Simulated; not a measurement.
# Fe2Nb2S8, a composed functional: a self-consistent calculation at fixed positions

Program: an electronic-structure code (development build), plane waves with its own PAW datasets. The cell is a known structure type with other elements put in, at an estimated volume. It was generated, and needn't be a real material.

## Input

Lengths are in Å, energies in eV and positions fractional. Keys for the starting density, mixing and convergence are left out.

```yaml
crystal:
  lattice:
    - [6.108455, 0.0, 0.0]
    - [0.0, 6.860999, 0.0]
    - [-0.005947, 0.0, 5.67406]
  atoms:
    - { symbol: Fe, position: [0.25, 0.6687, 0.5] }
    - { symbol: Fe, position: [0.75, 0.3313, 0.5] }
    - { symbol: Nb, position: [0.25, 0.1824, 0.0] }
    - { symbol: Nb, position: [0.75, 0.8176, 0.0] }
    - { symbol: S, position: [0.919, 0.116, 0.767] }
    - { symbol: S, position: [0.581, 0.116, 0.233] }
    - { symbol: S, position: [0.081, 0.884, 0.233] }
    - { symbol: S, position: [0.419, 0.884, 0.767] }
    - { symbol: S, position: [0.418, 0.384, 0.738] }
    - { symbol: S, position: [0.082, 0.384, 0.262] }
    - { symbol: S, position: [0.582, 0.616, 0.262] }
    - { symbol: S, position: [0.918, 0.616, 0.738] }
kpoints:
  mp_grid: { grid: [3, 3, 3], shift: [0.0, 0.0, 0.5] }
magnetization:
  spin_polarized: false
scf:
  occupations: { method: cold, width: 0.136 }
  lower_state_search: "off"
hamiltonian:
  pseudopotentials: { kind: paw }
  xc: { exchange: r2scan, correlation: pbe }
basis:
  ecutwfc: 500
```

## Result

- Free energy: -25349.3601 eV per cell, -2112.4467 eV per atom (its zero depends on the PAW datasets)
- Energy extrapolated to zero smearing: -25349.3585 eV per cell
- Valence electrons: 106
- k-points at the start of the run: 10
- Spin: not polarised

Electrons near each atom are the smooth valence density's integral over a sphere (radii in Å: Fe 1.40, Nb 1.40, S 1.32). The spheres may overlap, only waves up to 11 Å⁻¹ are summed, and the values aren't ionic charges.

| Atom | Electrons |
|---|---|
| Fe 1 | 15.42 |
| Fe 2 | 15.42 |
| Nb 3 | 11.38 |
| Nb 4 | 11.38 |
| S 5 | 5.35 |
| S 6 | 5.35 |
| S 7 | 5.35 |
| S 8 | 5.35 |
| S 9 | 5.39 |
| S 10 | 5.39 |
| S 11 | 5.39 |
| S 12 | 5.39 |

Long-wave Fourier components of the smooth valence density, as its integral over the cell times exp(-iG·r), in electrons:

| h k l | d, Å | Re | Im |
|---|---|---|---|
| 0 1 0 | 6.861 | -5.24 | 0.00 |
| 0 0 1 | 5.674 | -7.16 | 0.00 |
| 1 1 0 | 4.562 | 6.46 | 0.00 |
| 1 -1 0 | 4.562 | -6.46 | 0.00 |
| 0 1 1 | 4.372 | 22.6 | 0.00 |
| 0 1 -1 | 4.372 | 22.6 | 0.00 |
| 1 1 -1 | 3.557 | -34.9 | 0.00 |
| 1 -1 -1 | 3.557 | 34.9 | 0.00 |
| 1 1 1 | 3.554 | -34.9 | 0.00 |
| 1 -1 1 | 3.554 | 34.9 | 0.00 |
| 0 2 0 | 3.430 | -20.1 | 0.00 |
| 2 0 0 | 3.054 | -25.4 | 0.00 |
| 1 2 0 | 2.991 | -19.2 | 0.00 |
| 1 -2 0 | 2.991 | 19.2 | 0.00 |

This state isn't known to be the ground state.
